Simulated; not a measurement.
# Ba2FeMoO6, PBE: a self-consistent calculation at fixed positions

Program: an electronic-structure code (development build), plane waves with its own PAW datasets. The cell is strained, with displaced atoms. It was generated, and needn't be a real material.

## Input

Lengths are in Å, energies in eV and positions fractional. Keys for the starting density, mixing and convergence are left out.

```yaml
crystal:
  lattice:
    - [0.00263, 4.109172, 4.123112]
    - [4.100267, 0.005436, 4.120306]
    - [4.108175, 4.114274, -0.002472]
  atoms:
    - { symbol: Ba, position: [0.225445, 0.262692, 0.261582] }
    - { symbol: Ba, position: [0.750693, 0.753031, 0.741926] }
    - { symbol: Fe, position: [0.535534, 0.497073, 0.474074] }
    - { symbol: Mo, position: [0.052101, 0.983711, 0.959] }
    - { symbol: O, position: [0.73442, 0.234034, 0.244038] }
    - { symbol: O, position: [0.255937, 0.758226, 0.233809] }
    - { symbol: O, position: [0.258266, 0.752593, 0.76235] }
    - { symbol: O, position: [0.739396, 0.243467, 0.756598] }
    - { symbol: O, position: [0.260761, 0.210368, 0.784278] }
    - { symbol: O, position: [0.748654, 0.750602, 0.248839] }
kpoints:
  mp_grid: { grid: [4, 4, 4], shift: [0.5, 0.5, 0.5] }
magnetization:
  spin_polarized: false
scf:
  occupations: { method: fermi_dirac }
  lower_state_search: "off"
hamiltonian:
  pseudopotentials: { kind: paw }
  xc: pbe
basis:
  ecutwfc: 420
```

## Result

- Free energy: -24745.7827 eV per cell, -2474.5783 eV per atom (its zero depends on the PAW datasets)
- Energy extrapolated to zero smearing: -24745.7146 eV per cell
- Valence electrons: 86
- k-points at the start of the run: 32
- Spin: not polarised

Electrons near each atom are the smooth valence density's integral over a sphere (radii in Å: Ba 1.40, Fe 1.40, Mo 1.40, O 0.95). The spheres may overlap, only waves up to 11 Å⁻¹ are summed, and the values aren't ionic charges.

| Atom | Electrons |
|---|---|
| Ba 1 | 7.40 |
| Ba 2 | 7.39 |
| Fe 3 | 15.77 |
| Mo 4 | 13.57 |
| O 5 | 5.59 |
| O 6 | 5.65 |
| O 7 | 5.77 |
| O 8 | 5.61 |
| O 9 | 5.72 |
| O 10 | 5.62 |

Long-wave Fourier components of the smooth valence density, as its integral over the cell times exp(-iG·r), in electrons:

| h k l | d, Å | Re | Im |
|---|---|---|---|
| 0 0 1 | 4.754 | -1.49 | 0.16 |
| 1 1 1 | 4.750 | -1.46 | 0.98 |
| 1 0 0 | 4.746 | -4.19 | -0.07 |
| 0 1 0 | 4.741 | -1.08 | 0.97 |
| 1 1 0 | 4.123 | 21.7 | -5.31 |
| 1 0 1 | 4.109 | 21.9 | -3.97 |
| 0 1 1 | 4.103 | 21.6 | 6.66 |
| 2 1 1 | 2.910 | 15.0 | -4.07 |
| 0 1 -1 | 2.910 | 16.4 | -4.08 |
| 1 0 -1 | 2.910 | 13.9 | -8.93 |
| 1 1 2 | 2.907 | 15.8 | 1.64 |
| 1 2 1 | 2.906 | 16.4 | -0.94 |
| 1 -1 0 | 2.900 | 14.7 | -6.29 |
| 1 1 -1 | 2.486 | -4.36 | 0.37 |

This state isn't known to be the ground state.
